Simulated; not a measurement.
# Mo4Te4Se4GaS, PBE: a self-consistent calculation at fixed positions

Program: an electronic-structure code (development build), plane waves with its own PAW datasets. The cell is a crystal's, with a point defect. It was generated, and needn't be a real material.

## Input

Lengths are in Å, energies in eV and positions fractional. Keys for the starting density, mixing and convergence are left out.

```yaml
crystal:
  lattice:
    - [-0.025652, 5.58982, 5.591556]
    - [5.589604, -0.01849, 5.584394]
    - [5.59265, 5.585704, -0.021536]
  atoms:
    - { symbol: Mo, position: [0.57597, 0.592693, 0.587351] }
    - { symbol: Mo, position: [0.177683, 0.616771, 0.56463] }
    - { symbol: Mo, position: [0.565731, 0.543696, 0.263707] }
    - { symbol: Mo, position: [0.591328, 0.215626, 0.578511] }
    - { symbol: Te, position: [0.86017, 0.875142, 0.85491] }
    - { symbol: Te, position: [0.425238, 0.882597, 0.85561] }
    - { symbol: Te, position: [0.84525, 0.849019, 0.42485] }
    - { symbol: Te, position: [0.84686, 0.390306, 0.898431] }
    - { symbol: Se, position: [0.322987, 0.366529, 0.39049] }
    - { symbol: Se, position: [0.908465, 0.345413, 0.347056] }
    - { symbol: Se, position: [0.370914, 0.388337, 0.920146] }
    - { symbol: Se, position: [0.356267, 0.893525, 0.328734] }
    - { symbol: Ga, position: [0.987735, 0.001361, 0.01032] }
    - { symbol: S, position: [0.085638, 0.131999, 0.14479] }
kpoints:
  mp_grid: { grid: [3, 3, 3], shift: [0.5, 0.5, 0.5] }
magnetization:
  spin_polarized: false
scf:
  occupations: { method: fermi_dirac }
  lower_state_search: "off"
hamiltonian:
  pseudopotentials: { kind: paw }
  xc: pbe
basis:
  ecutwfc: 420
```

## Result

- Free energy: -74304.6180 eV per cell, -5307.4727 eV per atom (its zero depends on the PAW datasets)
- Energy extrapolated to zero smearing: -74304.4579 eV per cell
- Valence electrons: 203
- k-points at the start of the run: 14
- Spin: not polarised

Electrons near each atom are the smooth valence density's integral over a sphere (radii in Å: Mo 1.40, Te 1.40, Se 1.40, Ga 1.40, S 1.32). The spheres may overlap, only waves up to 11 Å⁻¹ are summed, and the values aren't ionic charges.

| Atom | Electrons |
|---|---|
| Mo 1 | 12.41 |
| Mo 2 | 12.52 |
| Mo 3 | 12.72 |
| Mo 4 | 12.52 |
| Te 5 | 14.06 |
| Te 6 | 14.03 |
| Te 7 | 14.13 |
| Te 8 | 14.11 |
| Se 9 | 15.14 |
| Se 10 | 15.07 |
| Se 11 | 14.83 |
| Se 12 | 15.03 |
| Ga 13 | 12.18 |
| S 14 | 5.41 |

Long-wave Fourier components of the smooth valence density, as its integral over the cell times exp(-iG·r), in electrons:

| h k l | d, Å | Re | Im |
|---|---|---|---|
| 1 0 0 | 6.480 | -11.6 | 4.77 |
| 0 0 1 | 6.474 | -16.1 | -2.78 |
| 0 1 0 | 6.469 | -13.0 | 0.99 |
| 1 1 1 | 6.441 | -19.4 | -20.4 |
| 0 1 1 | 5.604 | 12.8 | -3.87 |
| 1 1 0 | 5.599 | 20.0 | -0.21 |
| 1 0 1 | 5.597 | 8.15 | -3.85 |
| 1 0 -1 | 3.971 | 24.7 | 6.36 |
| 1 -1 0 | 3.968 | 18.8 | 6.37 |
| 0 1 -1 | 3.963 | 26.9 | -9.50 |
| 2 1 1 | 3.953 | 13.6 | -0.59 |
| 1 1 2 | 3.952 | 13.4 | 17.0 |
| 1 2 1 | 3.951 | 9.88 | -4.99 |
| 1 -1 -1 | 3.386 | 9.82 | 6.47 |

This state isn't known to be the ground state.
